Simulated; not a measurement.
# Cd2Cl4, r2SCAN: a self-consistent calculation at fixed positions

Program: an electronic-structure code (development build), plane waves with its own PAW datasets. The cell is strained, with displaced atoms. It was generated, and needn't be a real material.

## Input

Lengths are in Å, energies in eV and positions fractional. Keys for the starting density, mixing and convergence are left out.

```yaml
crystal:
  lattice:
    - [5.915645, 3.17784, -0.168436]
    - [-2.004085, 3.233619, -0.059988]
    - [1.889912, 0.907243, 5.91803]
  atoms:
    - { symbol: Cd, position: [0.989785, 0.994476, 0.999163] }
    - { symbol: Cd, position: [0.494043, 0.487589, 0.966528] }
    - { symbol: Cl, position: [0.267286, 0.487505, 0.755207] }
    - { symbol: Cl, position: [0.736543, 0.996664, 0.79018] }
    - { symbol: Cl, position: [0.283183, 0.997129, 0.245016] }
    - { symbol: Cl, position: [0.742937, 0.517191, 0.273421] }
kpoints:
  mp_grid: { grid: [3, 5, 3], shift: [0.5, 0.5, 0.5] }
magnetization:
  spin_polarized: false
scf:
  occupations: { method: fermi_dirac }
  lower_state_search: "off"
hamiltonian:
  pseudopotentials: { kind: paw }
  xc: r2scan
basis:
  ecutwfc: 500
```

## Result

- Free energy: -20877.9753 eV per cell, -3479.6625 eV per atom (its zero depends on the PAW datasets)
- Energy extrapolated to zero smearing: -20877.9753 eV per cell
- Valence electrons: 68
- k-points at the start of the run: 23
- Spin: not polarised

Electrons near each atom are the smooth valence density's integral over a sphere (radii in Å: Cd 1.40, Cl 1.28). The spheres may overlap, only waves up to 11 Å⁻¹ are summed, and the values aren't ionic charges.

| Atom | Electrons |
|---|---|
| Cd 1 | 18.51 |
| Cd 2 | 18.73 |
| Cl 3 | 6.28 |
| Cl 4 | 6.31 |
| Cl 5 | 6.21 |
| Cl 6 | 6.18 |

Long-wave Fourier components of the smooth valence density, as the integral over the cell of the density times exp(-iG·r), in electrons:

| h k l | d, Å | Re | Im |
|---|---|---|---|
| 1 0 0 | 6.379 | -2.74 | 0.61 |
| 0 0 1 | 5.966 | 35.8 | 3.48 |
| 1 0 1 | 5.234 | 0.55 | -2.46 |
| 1 0 -1 | 3.812 | -0.19 | 3.42 |
| 0 1 0 | 3.796 | 0.08 | -0.34 |
| 1 -1 0 | 3.333 | 28.7 | -0.10 |
| 2 0 1 | 3.261 | 27.9 | 5.71 |
| 0 1 -1 | 3.252 | 0.91 | 2.40 |
| 1 1 0 | 3.195 | 26.4 | 3.04 |
| 2 0 0 | 3.190 | 12.9 | 4.26 |
| 1 -1 1 | 3.178 | 12.6 | 5.13 |
| 0 1 1 | 3.155 | 2.72 | -3.59 |
| 1 0 2 | 3.092 | 0.15 | -4.68 |
| 0 0 2 | 2.983 | 12.4 | 8.35 |

This state isn't known to be the ground state.
